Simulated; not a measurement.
# F6NaBi2Rh, a composed functional: a self-consistent calculation at fixed positions

Program: an electronic-structure code (development build), plane waves with its own PAW datasets. The cell is a known structure type with other elements put in, at an estimated volume. It was generated, and needn't be a real material.

## Input

Lengths are in Å, energies in eV and positions fractional. Keys for the starting density, mixing and convergence are left out.

```yaml
crystal:
  lattice:
    - [0.0, 4.259837, 4.259837]
    - [4.259837, 0.0, 4.259837]
    - [4.259837, 4.259837, 0.0]
  atoms:
    - { symbol: F, position: [0.767, 0.233, 0.233] }
    - { symbol: F, position: [0.233, 0.767, 0.233] }
    - { symbol: F, position: [0.233, 0.767, 0.767] }
    - { symbol: F, position: [0.767, 0.233, 0.767] }
    - { symbol: F, position: [0.233, 0.233, 0.767] }
    - { symbol: F, position: [0.767, 0.767, 0.233] }
    - { symbol: Na, position: [0.5, 0.5, 0.5] }
    - { symbol: Bi, position: [0.25, 0.25, 0.25] }
    - { symbol: Bi, position: [0.75, 0.75, 0.75] }
    - { symbol: Rh, position: [0.0, 0.0, 0.0] }
kpoints:
  mp_grid: { grid: [4, 4, 4], shift: [0.0, 0.0, 0.0] }
magnetization:
  spin_polarized: false
scf:
  occupations: { method: fermi_dirac }
  lower_state_search: "off"
hamiltonian:
  pseudopotentials: { kind: paw }
  xc: { exchange: { slater: 0.28, pbe: 0.72 }, correlation: pbesol }
basis:
  ecutwfc: 420
```

## Result

- Free energy: -37255.5711 eV per cell, -3725.5571 eV per atom (its zero depends on the PAW datasets)
- Energy extrapolated to zero smearing: -37255.4951 eV per cell
- Valence electrons: 98
- k-points at the start of the run: 8
- Spin: not polarised

Electrons near each atom are the smooth valence density's integral over a sphere (radii in Å: F 0.96, Na 1.40, Bi 1.40, Rh 1.40). The spheres may overlap, only waves up to 11 Å⁻¹ are summed, and the values aren't ionic charges.

| Atom | Electrons |
|---|---|
| F 1 | 6.66 |
| F 2 | 6.66 |
| F 3 | 6.66 |
| F 4 | 6.66 |
| F 5 | 6.66 |
| F 6 | 6.66 |
| Na 7 | 8.45 |
| Bi 8 | 12.49 |
| Bi 9 | 12.49 |
| Rh 10 | 16.70 |

Long-wave Fourier components of the smooth valence density, as its integral over the cell times exp(-iG·r), in electrons:

| h k l | d, Å | Re | Im |
|---|---|---|---|
| 0 0 1 | 4.919 | 10.2 | 0.00 |
| 0 1 0 | 4.919 | 10.2 | 0.00 |
| 1 0 0 | 4.919 | 10.2 | 0.00 |
| 1 1 1 | 4.919 | 10.2 | 0.00 |
| 0 1 1 | 4.260 | 12.4 | 0.00 |
| 1 0 1 | 4.260 | 12.4 | 0.00 |
| 1 1 0 | 4.260 | 12.4 | 0.00 |
| 0 1 -1 | 3.012 | 22.5 | 0.00 |
| 1 0 -1 | 3.012 | 22.5 | 0.00 |
| 1 1 2 | 3.012 | 22.5 | 0.00 |
| 1 2 1 | 3.012 | 22.5 | 0.00 |
| 1 -1 0 | 3.012 | 22.5 | 0.00 |
| 2 1 1 | 3.012 | 22.5 | 0.00 |
| 0 1 2 | 2.569 | 1.96 | 0.00 |

This state isn't known to be the ground state.
